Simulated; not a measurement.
# Si4Gd4Co2, a composed functional: a self-consistent calculation at fixed positions

Program: an electronic-structure code (development build), plane waves with its own PAW datasets. The cell is disordered. It was generated, and needn't be a real material.

## Input

Lengths are in Å, energies in eV and positions fractional. Keys for the starting density, mixing and convergence are left out.

```yaml
crystal:
  lattice:
    - [6.050417, -0.093766, 0.574599]
    - [0.876693, 6.14395, 0.652343]
    - [-0.829801, 0.48786, 5.767867]
  atoms:
    - { symbol: Si, position: [0.276433, 0.070335, 0.022461] }
    - { symbol: Si, position: [0.777604, 0.245576, 0.25728] }
    - { symbol: Gd, position: [0.098363, 0.890821, 0.463781] }
    - { symbol: Gd, position: [0.190534, 0.407325, 0.288857] }
    - { symbol: Gd, position: [0.58093, 0.004234, 0.664761] }
    - { symbol: Gd, position: [0.450019, 0.499082, 0.802477] }
    - { symbol: Co, position: [0.60867, 0.603108, 0.303316] }
    - { symbol: Co, position: [0.903879, 0.225268, 0.879402] }
    - { symbol: Si, position: [0.881141, 0.612364, 0.773716] }
    - { symbol: Si, position: [0.012289, 0.839919, 0.001708] }
kpoints:
  mp_grid: { grid: [3, 3, 3], shift: [0.5, 0.5, 0.5] }
magnetization:
  spin_polarized: false
scf:
  occupations: { method: methfessel_paxton, width: 0.0381 }
hamiltonian:
  pseudopotentials: { kind: paw }
  xc: { exchange: r2scan, correlation: pbe }
basis:
  ecutwfc: 500
```

## Result

- Free energy: -50165.1859 eV per cell, -5016.5186 eV per atom (its zero depends on the PAW datasets)
- Energy extrapolated to zero smearing: -50165.1856 eV per cell
- Valence electrons: 122
- k-points at the start of the run: 14
- Spin: not polarised

Electrons near each atom are the smooth valence density's integral over a sphere (radii in Å: Si 1.40, Gd 1.40, Co 1.39). The spheres may overlap, only waves up to 11 Å⁻¹ are summed, and the values aren't ionic charges.

| Atom | Electrons |
|---|---|
| Si 1 | 3.43 |
| Si 2 | 3.32 |
| Gd 3 | 16.04 |
| Gd 4 | 15.95 |
| Gd 5 | 15.95 |
| Gd 6 | 15.94 |
| Co 7 | 16.24 |
| Co 8 | 16.79 |
| Si 9 | 3.53 |
| Si 10 | 3.62 |

Long-wave Fourier components of the smooth valence density, as its integral over the cell times exp(-iG·r), in electrons:

| h k l | d, Å | Re | Im |
|---|---|---|---|
| 0 1 0 | 6.090 | -8.93 | -5.08 |
| 1 0 0 | 6.007 | -3.93 | 0.30 |
| 0 0 1 | 5.752 | -8.90 | 4.70 |
| 1 1 0 | 4.625 | 17.7 | -5.33 |
| 0 1 1 | 4.599 | -0.97 | -0.73 |
| 1 0 -1 | 4.315 | 16.8 | 15.8 |
| 1 0 1 | 4.010 | -7.44 | -2.07 |
| 1 -1 0 | 3.997 | 14.3 | 17.1 |
| 0 1 -1 | 3.860 | -19.4 | -35.2 |
| 1 1 1 | 3.745 | -3.08 | 1.44 |
| 1 -1 -1 | 3.565 | 4.51 | 29.6 |
| 1 1 -1 | 3.478 | 12.9 | -15.9 |
| 1 -1 1 | 3.057 | -9.18 | -4.00 |
| 0 2 0 | 3.045 | 18.3 | 2.57 |

This state isn't known to be the ground state.
